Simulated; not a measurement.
# SrSn2Ag2, r2SCAN +U with spin-orbit coupling: a self-consistent calculation at fixed positions

Program: an electronic-structure code (development build), plane waves with its own PAW datasets. The cell matches entry 7209363 of the Crystallography Open Database, at 0.998 times its volume per atom.

## Input

Lengths are in Å, energies in eV and positions fractional. Keys for the starting density, mixing and convergence are left out.

```yaml
crystal:
  lattice:
    - [0.0, 4.66622, 0.0]
    - [4.66622, 0.0, 0.0]
    - [2.33311, 2.33311, -5.860253]
  atoms:
    - { symbol: Sr, position: [0.0, 0.0, 0.0] }
    - { symbol: Sn, position: [0.381, 0.381, 0.238] }
    - { symbol: Sn, position: [0.619, 0.619, 0.762] }
    - { symbol: Ag, position: [0.75, 0.25, 0.5] }
    - { symbol: Ag, position: [0.25, 0.75, 0.5] }
kpoints:
  mp_grid: { grid: [4, 4, 3], shift: [0.0, 0.0, 0.0] }
magnetization:
  noncollinear: true
  spin_orbit: true
scf:
  occupations: { method: fermi_dirac }
hamiltonian:
  pseudopotentials: { kind: paw_fr }
  xc: r2scan
  hubbard:
    projectors: all-electron-ortho-atomic
    sites: [{ species: Ag, l: d, u_eff: 4.84 }]
basis:
  ecutwfc: 500
```

## Result

- Free energy: -30801.3714 eV per cell, -6160.2743 eV per atom (its zero depends on the PAW datasets)
- Energy extrapolated to zero smearing: -30801.3418 eV per cell
- Valence electrons: 76
- k-points at the start of the run: 17
- Spin: spinor wavefunctions, with every site's spin moment under 0.01 μB

Electrons near each atom are the smooth valence density's integral over a sphere (radii in Å: Sr 1.40, Sn 1.40, Ag 1.40). The spheres may overlap, only waves up to 11 Å⁻¹ are summed, and the values aren't ionic charges.

| Atom | Electrons |
|---|---|
| Sr 1 | 7.98 |
| Sn 2 | 12.35 |
| Sn 3 | 12.35 |
| Ag 4 | 18.14 |
| Ag 5 | 18.14 |

Eigenvalues of the Hubbard occupation matrices (spin and orbital together):

- Ag 4 4d: 0.98 0.98 0.98 0.98 0.98 0.98 0.99 0.99 0.99 0.99
- Ag 5 4d: 0.98 0.98 0.98 0.98 0.98 0.98 0.99 0.99 0.99 0.99

Long-wave Fourier components of the smooth valence density, as its integral over the cell times exp(-iG·r), in electrons:

| h k l | d, Å | Re | Im |
|---|---|---|---|
| 0 0 1 | 5.860 | -24.3 | 0.00 |
| 0 1 0 | 4.335 | -8.98 | 0.00 |
| 0 1 1 | 4.335 | -8.98 | 0.00 |
| 1 0 0 | 4.335 | -8.98 | 0.00 |
| 1 0 1 | 4.335 | -8.98 | 0.00 |
| 1 1 1 | 3.300 | -4.36 | 0.00 |
| 1 -1 0 | 3.300 | -4.37 | 0.00 |
| 0 1 2 | 2.995 | 14.7 | 0.00 |
| 0 1 -1 | 2.995 | 14.7 | 0.00 |
| 1 0 2 | 2.995 | 14.7 | 0.00 |
| 1 0 -1 | 2.995 | 14.7 | 0.00 |
| 0 0 2 | 2.930 | 13.5 | 0.00 |
| 1 1 0 | 2.875 | 30.1 | 0.00 |
| 1 1 2 | 2.875 | 30.1 | 0.00 |

This state isn't known to be the ground state.
